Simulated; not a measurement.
# Sm4Ir8, r2SCAN: a self-consistent calculation at fixed positions

Program: an electronic-structure code (development build), plane waves with its own PAW datasets. The cell is a slab in vacuum. It was generated, and needn't be a real material.

## Input

Lengths are in Å, energies in eV and positions fractional. Keys for the starting density, mixing and convergence are left out.

```yaml
crystal:
  lattice:
    - [5.320832, 0.0, 0.0]
    - [2.395674, 4.607564, 0.0]
    - [0.0, 0.0, 19.138549]
  atoms:
    - { symbol: Sm, position: [0.166715, 0.242493, 0.125656] }
    - { symbol: Sm, position: [0.496213, 0.552505, 0.3373] }
    - { symbol: Sm, position: [0.480165, 0.584594, 0.170546] }
    - { symbol: Sm, position: [0.82024, 0.953006, 0.397619] }
    - { symbol: Ir, position: [0.687321, 0.688277, 0.044848] }
    - { symbol: Ir, position: [0.954003, 0.091056, 0.255789] }
    - { symbol: Ir, position: [0.67791, 0.18612, 0.038522] }
    - { symbol: Ir, position: [0.015942, 0.557698, 0.270056] }
    - { symbol: Ir, position: [0.17362, 0.723867, 0.046057] }
    - { symbol: Ir, position: [0.480413, 0.101988, 0.264074] }
    - { symbol: Ir, position: [0.824638, 0.866082, 0.147509] }
    - { symbol: Ir, position: [0.206724, 0.227479, 0.359361] }
kpoints:
  mp_grid: { grid: [4, 4, 1], shift: [0.0, 0.5, 0.0] }
magnetization:
  spin_polarized: false
scf:
  occupations: { method: gaussian, width: 0.026 }
  lower_state_search: standard
hamiltonian:
  pseudopotentials: { kind: paw }
  xc: r2scan
basis:
  ecutwfc: 500
```

## Result

- Free energy: -128601.3474 eV per cell, -10716.7789 eV per atom (its zero depends on the PAW datasets)
- Energy extrapolated to zero smearing: -128601.3450 eV per cell
- Valence electrons: 200
- k-points at the start of the run: 8
- Spin: not polarised

Electrons near each atom are the smooth valence density's integral over a sphere (radii in Å: Sm 1.40, Ir 1.40). The spheres may overlap, only waves up to 11 Å⁻¹ are summed, and the values aren't ionic charges.

| Atom | Electrons |
|---|---|
| Sm 1 | 13.88 |
| Sm 2 | 13.99 |
| Sm 3 | 13.96 |
| Sm 4 | 13.82 |
| Ir 5 | 16.18 |
| Ir 6 | 16.32 |
| Ir 7 | 16.01 |
| Ir 8 | 16.47 |
| Ir 9 | 16.08 |
| Ir 10 | 16.60 |
| Ir 11 | 16.38 |
| Ir 12 | 16.57 |

Long-wave Fourier components of the smooth valence density, as its integral over the cell times exp(-iG·r), in electrons:

| h k l | d, Å | Re | Im |
|---|---|---|---|
| 0 0 1 | 19.139 | 41.6 | -138 |
| 0 0 2 | 9.569 | -24.6 | -16.3 |
| 0 0 3 | 6.380 | 36.2 | -23.8 |
| 0 0 4 | 4.785 | -1.62 | -39.4 |
| 1 0 0 | 4.721 | 5.10 | 10.9 |
| 0 1 0 | 4.608 | 8.61 | 0.70 |
| 1 0 1 | 4.583 | -2.66 | 5.35 |
| 1 0 -1 | 4.583 | -4.49 | 17.6 |
| 1 1 0 | 4.492 | -4.10 | 21.4 |
| 0 1 1 | 4.480 | -11.4 | 11.2 |
| 0 1 -1 | 4.480 | 1.17 | 22.9 |
| 1 1 1 | 4.373 | 19.2 | 12.0 |
| 1 1 -1 | 4.373 | -4.38 | -4.29 |
| 1 0 2 | 4.234 | 2.45 | 12.6 |

This state isn't known to be the ground state.
